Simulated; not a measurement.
# Li2CuO2, r2SCAN: a self-consistent calculation at fixed positions

Program: an electronic-structure code (development build), plane waves with its own PAW datasets. The cell matches entry 1006073 of the Crystallography Open Database, at 1.015 times its volume per atom.

## Input

Lengths are in Å, energies in eV and positions fractional. Keys for the starting density, mixing and convergence are left out.

```yaml
crystal:
  lattice:
    - [-1.83988508, 1.43851444, 4.71969777]
    - [1.83988508, -1.43851444, 4.71969777]
    - [1.83988508, 1.43851444, -4.71969777]
  atoms:
    - { symbol: Li, position: [0.2869, 0.7869, 0.5] }
    - { symbol: Li, position: [0.7131, 0.2131, 0.5] }
    - { symbol: Cu, position: [0.0, 0.5, 0.5] }
    - { symbol: O, position: [0.3578, 0.3578, 0.0] }
    - { symbol: O, position: [0.6422, 0.6422, 0.0] }
kpoints:
  mp_grid: { grid: [6, 5, 8], shift: [0.0, 0.0, 0.0] }
magnetization:
  spin_polarized: false
scf:
  occupations: { method: fermi_dirac }
  lower_state_search: "off"
hamiltonian:
  pseudopotentials: { kind: paw }
  xc: r2scan
basis:
  ecutwfc: 500
```

## Result

- Free energy: -8180.9307 eV per cell, -1636.1861 eV per atom (its zero depends on the PAW datasets)
- Energy extrapolated to zero smearing: -8180.8842 eV per cell
- Valence electrons: 37
- k-points at the start of the run: 122
- Spin: not polarised

Electrons near each atom are the smooth valence density's integral over a sphere (radii in Å: Li 1.40, Cu 1.40, O 0.95). The spheres may overlap, only waves up to 11 Å⁻¹ are summed, and the values aren't ionic charges.

| Atom | Electrons |
|---|---|
| Li 1 | 3.76 |
| Li 2 | 3.76 |
| Cu 3 | 18.98 |
| O 4 | 5.71 |
| O 5 | 5.71 |

Long-wave Fourier components of the smooth valence density, as its integral over the cell times exp(-iG·r), in electrons:

| h k l | d, Å | Re | Im |
|---|---|---|---|
| 1 1 -1 | 4.720 | 10.2 | 0.00 |
| 0 1 0 | 3.429 | -20.5 | 0.00 |
| 1 0 -1 | 3.429 | -20.5 | 0.00 |
| 0 1 -1 | 2.752 | 7.71 | 0.00 |
| 1 0 0 | 2.752 | 7.71 | 0.00 |
| 1 2 -1 | 2.391 | -8.24 | 0.00 |
| 2 1 -2 | 2.391 | -8.24 | 0.00 |
| 2 2 -2 | 2.360 | 8.10 | 0.00 |
| 0 0 1 | 2.267 | -8.63 | 0.00 |
| 1 -1 0 | 2.267 | -8.63 | 0.00 |
| 1 2 -2 | 2.123 | 19.9 | 0.00 |
| 2 1 -1 | 2.123 | 19.9 | 0.00 |
| 0 2 -1 | 2.043 | -10.2 | 0.00 |
| 1 1 0 | 2.043 | -10.2 | 0.00 |

This state isn't known to be the ground state.
